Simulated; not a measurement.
# GeIn2, r2SCAN: a self-consistent calculation at fixed positions

Program: an electronic-structure code (development build), plane waves with its own PAW datasets. The cell is a known structure type with other elements put in, at an estimated volume. It was generated, and needn't be a real material.

## Input

Lengths are in Å, energies in eV and positions fractional. Keys for the starting density, mixing and convergence are left out.

```yaml
crystal:
  lattice:
    - [0.0, 3.234413, 3.234413]
    - [3.234413, 0.0, 3.234413]
    - [3.234413, 3.234413, 0.0]
  atoms:
    - { symbol: Ge, position: [0.0, 0.0, 0.0] }
    - { symbol: In, position: [0.25, 0.25, 0.25] }
    - { symbol: In, position: [0.75, 0.75, 0.75] }
kpoints:
  mp_grid: { grid: [5, 5, 5], shift: [0.0, 0.0, 0.0] }
magnetization:
  spin_polarized: false
scf:
  occupations: { method: fermi_dirac }
  lower_state_search: "off"
hamiltonian:
  pseudopotentials: { kind: paw }
  xc: r2scan
basis:
  ecutwfc: 500
```

## Result

- Free energy: -15525.9672 eV per cell, -5175.3224 eV per atom (its zero depends on the PAW datasets)
- Energy extrapolated to zero smearing: -15525.9525 eV per cell
- Valence electrons: 40
- k-points at the start of the run: 10
- Spin: not polarised

Electrons near each atom are the smooth valence density's integral over a sphere (radii in Å: Ge 1.40, In 1.40). The spheres may overlap, only waves up to 11 Å⁻¹ are summed, and the values aren't ionic charges.

| Atom | Electrons |
|---|---|
| Ge 1 | 12.99 |
| In 2 | 11.54 |
| In 3 | 11.54 |

Long-wave Fourier components of the smooth valence density, as its integral over the cell times exp(-iG·r), in electrons:

| h k l | d, Å | Re | Im |
|---|---|---|---|
| 1 1 1 | 3.735 | 10.8 | 0.00 |
| 0 0 1 | 3.735 | 10.8 | 0.00 |
| 0 1 0 | 3.735 | 10.8 | 0.00 |
| 1 0 0 | 3.735 | 10.8 | 0.00 |
| 0 1 1 | 3.234 | -6.00 | 0.00 |
| 1 0 1 | 3.234 | -6.00 | 0.00 |
| 1 1 0 | 3.234 | -6.00 | 0.00 |
| 1 1 2 | 2.287 | 19.4 | 0.00 |
| 1 2 1 | 2.287 | 19.4 | 0.00 |
| 1 -1 0 | 2.287 | 19.4 | 0.00 |
| 2 1 1 | 2.287 | 19.4 | 0.00 |
| 0 1 -1 | 2.287 | 19.4 | 0.00 |
| 1 0 -1 | 2.287 | 19.4 | 0.00 |
| 0 1 2 | 1.950 | 7.06 | 0.00 |

This state isn't known to be the ground state.
